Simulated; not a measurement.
# Al4Tb2Ge2Ni, PBE: a self-consistent calculation at fixed positions

Program: an electronic-structure code (development build), plane waves with its own PAW datasets. The cell is strained, with displaced atoms. It was generated, and needn't be a real material.

## Input

Lengths are in Å, energies in eV and positions fractional. Keys for the starting density, mixing and convergence are left out.

```yaml
crystal:
  lattice:
    - [-0.001234, 4.191497, 0.004712]
    - [4.148662, -0.001234, -0.012199]
    - [2.10225, 2.084109, -9.634996]
  atoms:
    - { symbol: Al, position: [0.10442, 0.563797, 0.863742] }
    - { symbol: Al, position: [0.581742, 0.054971, 0.864587] }
    - { symbol: Al, position: [0.958802, 0.441561, 0.137898] }
    - { symbol: Al, position: [0.436525, 0.907315, 0.13471] }
    - { symbol: Tb, position: [0.163085, 0.169941, 0.640284] }
    - { symbol: Tb, position: [0.824045, 0.806606, 0.37707] }
    - { symbol: Ge, position: [0.340986, 0.317896, 0.325178] }
    - { symbol: Ge, position: [0.667911, 0.679591, 0.677556] }
    - { symbol: Ni, position: [0.019794, 0.984064, 0.000301] }
kpoints:
  mp_grid: { grid: [5, 5, 2], shift: [0.0, 0.5, 0.0] }
magnetization:
  spin_polarized: false
scf:
  occupations: { method: fermi_dirac }
  lower_state_search: "off"
hamiltonian:
  pseudopotentials: { kind: paw }
  xc: pbe
basis:
  ecutwfc: 420
```

## Result

- Free energy: -36462.6769 eV per cell, -4051.4085 eV per atom (its zero depends on the PAW datasets)
- Energy extrapolated to zero smearing: -36461.8552 eV per cell
- Valence electrons: 96
- k-points at the start of the run: 26
- Spin: not polarised

Electrons near each atom are the smooth valence density's integral over a sphere (radii in Å: Al 1.40, Tb 1.40, Ge 1.40, Ni 1.38). The spheres may overlap, only waves up to 11 Å⁻¹ are summed, and the values aren't ionic charges.

| Atom | Electrons |
|---|---|
| Al 1 | 2.27 |
| Al 2 | 2.28 |
| Al 3 | 2.25 |
| Al 4 | 2.23 |
| Tb 5 | 16.98 |
| Tb 6 | 16.95 |
| Ge 7 | 13.09 |
| Ge 8 | 13.14 |
| Ni 9 | 18.11 |

Long-wave Fourier components of the smooth valence density, as its integral over the cell times exp(-iG·r), in electrons:

| h k l | d, Å | Re | Im |
|---|---|---|---|
| 0 0 1 | 9.631 | -12.0 | 1.39 |
| 0 0 2 | 4.816 | -1.64 | 0.46 |
| 1 0 0 | 4.098 | 17.4 | -1.36 |
| 1 0 1 | 4.094 | 12.2 | -1.96 |
| 0 1 1 | 4.061 | 12.4 | 2.08 |
| 0 1 0 | 4.051 | 17.5 | 2.64 |
| 1 0 -1 | 3.514 | 10.4 | -4.68 |
| 1 0 2 | 3.506 | 11.8 | -1.28 |
| 0 1 2 | 3.494 | 11.0 | 2.18 |
| 0 1 -1 | 3.475 | 11.0 | -1.27 |
| 0 0 3 | 3.210 | 50.9 | -3.76 |
| 1 -1 0 | 2.949 | 53.3 | -4.13 |
| 1 1 1 | 2.948 | 53.4 | 0.62 |
| 1 0 -2 | 2.840 | 24.3 | 1.31 |

This state isn't known to be the ground state.
